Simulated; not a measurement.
# Se4CrNb2, a composed functional: a self-consistent calculation at fixed positions

Program: an electronic-structure code (development build), plane waves with its own PAW datasets. The cell is strained, with displaced atoms. It was generated, and needn't be a real material.

## Input

Lengths are in Å, energies in eV and positions fractional. Keys for the starting density, mixing and convergence are left out.

```yaml
crystal:
  lattice:
    - [-0.001237, 3.408373, 0.000536]
    - [3.893552, -1.704752, 5.382964]
    - [2.978013, -0.001927, -5.38283]
  atoms:
    - { symbol: Se, position: [0.68889, 0.284385, 0.957466] }
    - { symbol: Se, position: [0.285543, 0.707746, 0.990769] }
    - { symbol: Cr, position: [0.936881, 0.011641, 0.984746] }
    - { symbol: Se, position: [0.864788, 0.801695, 0.573424] }
    - { symbol: Se, position: [0.158397, 0.1941, 0.439394] }
    - { symbol: Nb, position: [0.319755, 0.551852, 0.329856] }
    - { symbol: Nb, position: [0.759371, 0.505372, 0.701651] }
kpoints:
  mp_grid: { grid: [4, 2, 2], shift: [0, 0, 0] }
magnetization:
  spin_polarized: false
scf:
  occupations: { method: fermi_dirac }
hamiltonian:
  pseudopotentials: { kind: paw }
  xc:
    exchange: pbe
    correlation: pbe
    exx: { coeff: 0.101, omega: 0.32 }
basis:
  ecutwfc: 420
```

## Result

The hybrid ran on the mesh above. Its free energy and density were then corrected to a 6×3×3 mesh, by adding the change that a PBE run showed between the two meshes.

- Free energy: -34363.5282 eV per cell, -4909.0755 eV per atom (its zero depends on the PAW datasets)
- Valence electrons: 104
- k-points at the start of the run: 12
- Spin: not polarised

Electrons near each atom are the smooth valence density's integral over a sphere (radii in Å: Se 1.40, Cr 1.40, Nb 1.40). The spheres may overlap, only waves up to 11 Å⁻¹ are summed, and the values aren't ionic charges.

| Atom | Electrons |
|---|---|
| Se 1 | 15.25 |
| Se 2 | 15.49 |
| Cr 3 | 13.50 |
| Se 4 | 15.70 |
| Se 5 | 15.15 |
| Nb 6 | 11.62 |
| Nb 7 | 11.88 |

Long-wave Fourier components of the smooth valence density, as its integral over the cell times exp(-iG·r), in electrons:

| h k l | d, Å | Re | Im |
|---|---|---|---|
| 0 1 0 | 6.012 | -5.94 | 2.85 |
| 0 0 1 | 5.567 | 5.86 | 7.58 |
| 0 1 -1 | 5.383 | 10.2 | -1.03 |
| 0 1 1 | 3.423 | -1.36 | -2.19 |
| 0 2 -1 | 3.295 | 11.2 | 1.68 |
| 1 -1 0 | 3.280 | 11.6 | 1.47 |
| 1 0 0 | 3.279 | 13.4 | 3.05 |
| 0 1 -2 | 3.073 | 0.26 | -0.46 |
| 0 2 0 | 3.006 | -14.8 | -7.43 |
| 1 0 -1 | 2.982 | 12.9 | 1.26 |
| 1 -1 1 | 2.980 | -13.0 | 1.30 |
| 0 0 2 | 2.784 | 33.2 | 8.81 |
| 1 -1 -1 | 2.693 | -41.4 | 5.70 |
| 0 2 -2 | 2.692 | -36.8 | 0.79 |

This state isn't known to be the ground state.
